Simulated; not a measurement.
# O12Sr4Cu2Te2, r2SCAN +U: a self-consistent calculation at fixed positions

Program: an electronic-structure code (development build), plane waves with its own PAW datasets. The cell is strained, with displaced atoms. It was generated, and needn't be a real material.

## Input

Lengths are in Å, energies in eV and positions fractional. Keys for the starting density, mixing and convergence are left out.

```yaml
crystal:
  lattice:
    - [-2.704, 2.751928, 4.23877]
    - [5.440518, 0.046536, -0.008991]
    - [2.797072, 8.151743, -4.112331]
  atoms:
    - { symbol: O, position: [0.095821, 0.29911, 0.101249], spin: 0.0 }
    - { symbol: O, position: [0.592664, 0.294913, 0.608531], spin: 0.0 }
    - { symbol: O, position: [0.150971, 0.784505, 0.147701], spin: 0.0 }
    - { symbol: O, position: [0.651779, 0.782216, 0.654236], spin: 0.0 }
    - { symbol: O, position: [0.39504, 0.704501, 0.402598], spin: 0.0 }
    - { symbol: O, position: [0.912397, 0.704272, 0.894637], spin: 0.0 }
    - { symbol: O, position: [0.361876, 0.208447, 0.351392], spin: 0.0 }
    - { symbol: O, position: [0.847349, 0.203864, 0.85563], spin: 0.0 }
    - { symbol: O, position: [0.416438, 0.28441, 0.85939], spin: 0.0 }
    - { symbol: O, position: [0.922199, 0.279924, 0.356182], spin: 0.0 }
    - { symbol: O, position: [0.083263, 0.724421, 0.63804], spin: 0.0 }
    - { symbol: O, position: [0.579347, 0.717327, 0.146323], spin: 0.0 }
    - { symbol: Sr, position: [0.138771, 0.264132, 0.614699], spin: 0.0 }
    - { symbol: Sr, position: [0.623596, 0.261662, 0.118057], spin: 0.0 }
    - { symbol: Sr, position: [0.374643, 0.741684, 0.883564], spin: 0.0 }
    - { symbol: Sr, position: [0.862914, 0.733723, 0.36907], spin: 0.0 }
    - { symbol: Cu, position: [0.99244, 0.991043, 0.002397], spin: -1.0 }
    - { symbol: Cu, position: [0.506045, 0.003289, 0.499548], spin: 1.0 }
    - { symbol: Te, position: [0.253783, 0.50125, 0.253669], spin: 0.0 }
    - { symbol: Te, position: [0.731491, 0.478335, 0.756379], spin: 0.0 }
kpoints:
  mp_grid: { grid: [4, 4, 2], shift: [0.5, 0.5, 0.0] }
magnetization:
  spin_polarized: true
scf:
  occupations: { method: fermi_dirac }
hamiltonian:
  pseudopotentials: { kind: paw }
  xc: r2scan
  hubbard:
    projectors: all-electron-ortho-atomic
    sites: [{ species: Cu, l: d, u: 7.05, j: 0.77 }]
basis:
  ecutwfc: 500
```

## Result

- Free energy: -48301.9487 eV per cell, -2415.0974 eV per atom (its zero depends on the PAW datasets)
- Energy extrapolated to zero smearing: -48301.9487 eV per cell
- Valence electrons: 182
- k-points at the start of the run: 16
- Spin: collinear
- Total spin moment of the cell: about 0.0 μB

Electrons near each atom are the smooth valence density's integral over a sphere (radii in Å: O 0.95, Sr 1.40, Cu 1.40, Te 1.40). The spheres may overlap, only waves up to 11 Å⁻¹ are summed, and the values aren't ionic charges. The spin moments are the program's own, from other spheres that don't overlap.

| Atom | Electrons | Spin moment, μB |
|---|---|---|
| O 1 | 5.76 | -0.03 |
| O 2 | 5.82 | 0.03 |
| O 3 | 5.83 | -0.04 |
| O 4 | 5.82 | 0.04 |
| O 5 | 5.80 | 0.03 |
| O 6 | 5.77 | -0.04 |
| O 7 | 5.80 | 0.04 |
| O 8 | 5.82 | -0.04 |
| O 9 | 5.90 | 0.00 |
| O 10 | 5.84 | 0.00 |
| O 11 | 5.73 | -0.01 |
| O 12 | 5.86 | 0.00 |
| Sr 13 | 8.04 | 0.00 |
| Sr 14 | 8.03 | 0.00 |
| Sr 15 | 8.03 | 0.00 |
| Sr 16 | 8.02 | 0.00 |
| Cu 17 | 18.76 | -0.77 |
| Cu 18 | 18.77 | 0.78 |
| Te 19 | 15.60 | 0.00 |
| Te 20 | 15.71 | 0.00 |

Long-wave Fourier components of the smooth valence density, as the integral over the cell of the density times exp(-iG·r), in electrons:

| h k l | d, Å | Re | Im |
|---|---|---|---|
| 0 0 1 | 9.049 | 0.83 | -0.76 |
| 1 0 0 | 5.031 | -2.61 | 0.67 |
| 0 1 1 | 4.714 | 1.72 | 1.40 |
| 1 -1 0 | 4.663 | 0.01 | -0.42 |
| 1 0 1 | 4.622 | 6.28 | -0.14 |
| 1 -1 -1 | 4.574 | 3.23 | -0.89 |
| 0 1 0 | 4.559 | 1.91 | -0.61 |
| 0 0 2 | 4.525 | 5.76 | 1.10 |
| 1 0 -1 | 4.202 | 52.3 | 3.00 |
| 0 1 2 | 3.884 | 47.1 | -0.43 |
| 1 -1 1 | 3.818 | 46.2 | -0.76 |
| 1 -1 -2 | 3.676 | -1.09 | 2.44 |
| 0 1 -1 | 3.636 | -1.59 | 0.96 |
| 1 0 2 | 3.569 | 0.60 | -1.11 |

This state isn't known to be the ground state.
